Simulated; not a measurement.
# WNa, PBEsol: a self-consistent calculation at fixed positions

Program: an electronic-structure code (development build), plane waves with its own PAW datasets. The cell is a known structure type with other elements put in, at an estimated volume. It was generated, and needn't be a real material.

## Input

Lengths are in Å, energies in eV and positions fractional. Keys for the starting density, mixing and convergence are left out.

```yaml
crystal:
  lattice:
    - [3.44357548, 0.0, 0.0]
    - [0.0, 3.44357548, 0.0]
    - [0.0, 0.0, 3.44357548]
  atoms:
    - { symbol: W, position: [0.5, 0.5, 0.5] }
    - { symbol: Na, position: [0.0, 0.0, 0.0] }
kpoints:
  mp_grid: { grid: [5, 5, 5], shift: [0.5, 0.5, 0.5] }
magnetization:
  spin_polarized: false
scf:
  occupations: { method: fermi_dirac }
  lower_state_search: "off"
hamiltonian:
  pseudopotentials: { kind: paw }
  xc: pbesol
basis:
  ecutwfc: 420
```

## Result

- Free energy: -11727.4068 eV per cell, -5863.7034 eV per atom (its zero depends on the PAW datasets)
- Energy extrapolated to zero smearing: -11727.3438 eV per cell
- Valence electrons: 23
- k-points at the start of the run: 10
- Spin: not polarised

Electrons near each atom are the smooth valence density's integral over a sphere (radii in Å: W 1.40, Na 1.40). The spheres may overlap, only waves up to 11 Å⁻¹ are summed, and the values aren't ionic charges.

| Atom | Electrons |
|---|---|
| W 1 | 11.92 |
| Na 2 | 8.66 |

Long-wave Fourier components of the smooth valence density, as its integral over the cell times exp(-iG·r), in electrons:

| h k l | d, Å | Re | Im |
|---|---|---|---|
| 0 0 1 | 3.444 | -1.28 | 0.00 |
| 0 1 0 | 3.444 | -1.28 | 0.00 |
| 1 0 0 | 3.444 | -1.28 | 0.00 |
| 0 1 1 | 2.435 | 11.5 | 0.00 |
| 0 1 -1 | 2.435 | 11.5 | 0.00 |
| 1 0 1 | 2.435 | 11.5 | 0.00 |
| 1 0 -1 | 2.435 | 11.5 | 0.00 |
| 1 1 0 | 2.435 | 11.5 | 0.00 |
| 1 -1 0 | 2.435 | 11.5 | 0.00 |
| 1 1 1 | 1.988 | 1.44 | 0.00 |
| 1 1 -1 | 1.988 | 1.44 | 0.00 |
| 1 -1 1 | 1.988 | 1.44 | 0.00 |
| 1 -1 -1 | 1.988 | 1.44 | 0.00 |
| 0 0 2 | 1.722 | 7.65 | 0.00 |

This state isn't known to be the ground state.
